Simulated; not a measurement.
# Cr4Yb2C4, a composed functional: a self-consistent calculation at fixed positions

Program: an electronic-structure code (development build), plane waves with its own PAW datasets. The cell is a known structure type with other elements put in, at an estimated volume. It was generated, and needn't be a real material.

## Input

Lengths are in Å, energies in eV and positions fractional. Keys for the starting density, mixing and convergence are left out.

```yaml
crystal:
  lattice:
    - [3.070388, 0.0, 0.0]
    - [1.535194, -4.993952, 0.0]
    - [0.0, 0.0, -7.529657]
  atoms:
    - { symbol: Cr, position: [0.142, 0.716, 0.931] }
    - { symbol: Cr, position: [0.858, 0.284, 0.431] }
    - { symbol: Cr, position: [0.858, 0.284, 0.069] }
    - { symbol: Cr, position: [0.142, 0.716, 0.569] }
    - { symbol: Yb, position: [0.406, 0.188, 0.75] }
    - { symbol: Yb, position: [0.594, 0.812, 0.25] }
    - { symbol: C, position: [0.755, 0.49, 0.75] }
    - { symbol: C, position: [0.245, 0.51, 0.25] }
    - { symbol: C, position: [0.5, 0.0, 0.0] }
    - { symbol: C, position: [0.5, 0.0, 0.5] }
kpoints:
  mp_grid: { grid: [6, 4, 3], shift: [0.0, 0.0, 0.0] }
magnetization:
  spin_polarized: false
scf:
  occupations: { method: fermi_dirac }
  lower_state_search: "off"
hamiltonian:
  pseudopotentials: { kind: paw }
  xc: { exchange: slater, correlation: pbe }
basis:
  ecutwfc: 420
```

## Result

- Free energy: -41097.3790 eV per cell, -4109.7379 eV per atom (its zero depends on the PAW datasets)
- Energy extrapolated to zero smearing: -41097.2126 eV per cell
- Valence electrons: 120
- k-points at the start of the run: 28
- Spin: not polarised

Electrons near each atom are the smooth valence density's integral over a sphere (radii in Å: Cr 1.40, Yb 1.40, C 1.06). The spheres may overlap, only waves up to 11 Å⁻¹ are summed, and the values aren't ionic charges.

| Atom | Electrons |
|---|---|
| Cr 1 | 13.51 |
| Cr 2 | 13.51 |
| Cr 3 | 13.51 |
| Cr 4 | 13.51 |
| Yb 5 | 22.99 |
| Yb 6 | 22.99 |
| C 7 | 3.64 |
| C 8 | 3.64 |
| C 9 | 3.86 |
| C 10 | 3.86 |

Long-wave Fourier components of the smooth valence density, as its integral over the cell times exp(-iG·r), in electrons:

| h k l | d, Å | Re | Im |
|---|---|---|---|
| 0 1 0 | 4.994 | 5.59 | 0.00 |
| 0 1 1 | 4.162 | 17.9 | 0.00 |
| 0 1 -1 | 4.162 | -17.9 | 0.00 |
| 0 0 2 | 3.765 | -9.62 | 0.00 |
| 0 1 2 | 3.006 | -8.35 | 0.00 |
| 0 1 -2 | 3.006 | -8.35 | 0.00 |
| 1 0 0 | 2.935 | -8.22 | 0.00 |
| 1 1 0 | 2.935 | -8.22 | 0.00 |
| 1 0 1 | 2.735 | 24.6 | 0.00 |
| 1 0 -1 | 2.735 | -24.6 | 0.00 |
| 1 1 1 | 2.735 | -24.6 | 0.00 |
| 1 1 -1 | 2.735 | 24.6 | 0.00 |
| 0 2 0 | 2.497 | -42.9 | 0.00 |
| 0 2 1 | 2.370 | 24.1 | 0.00 |

This state isn't known to be the ground state.
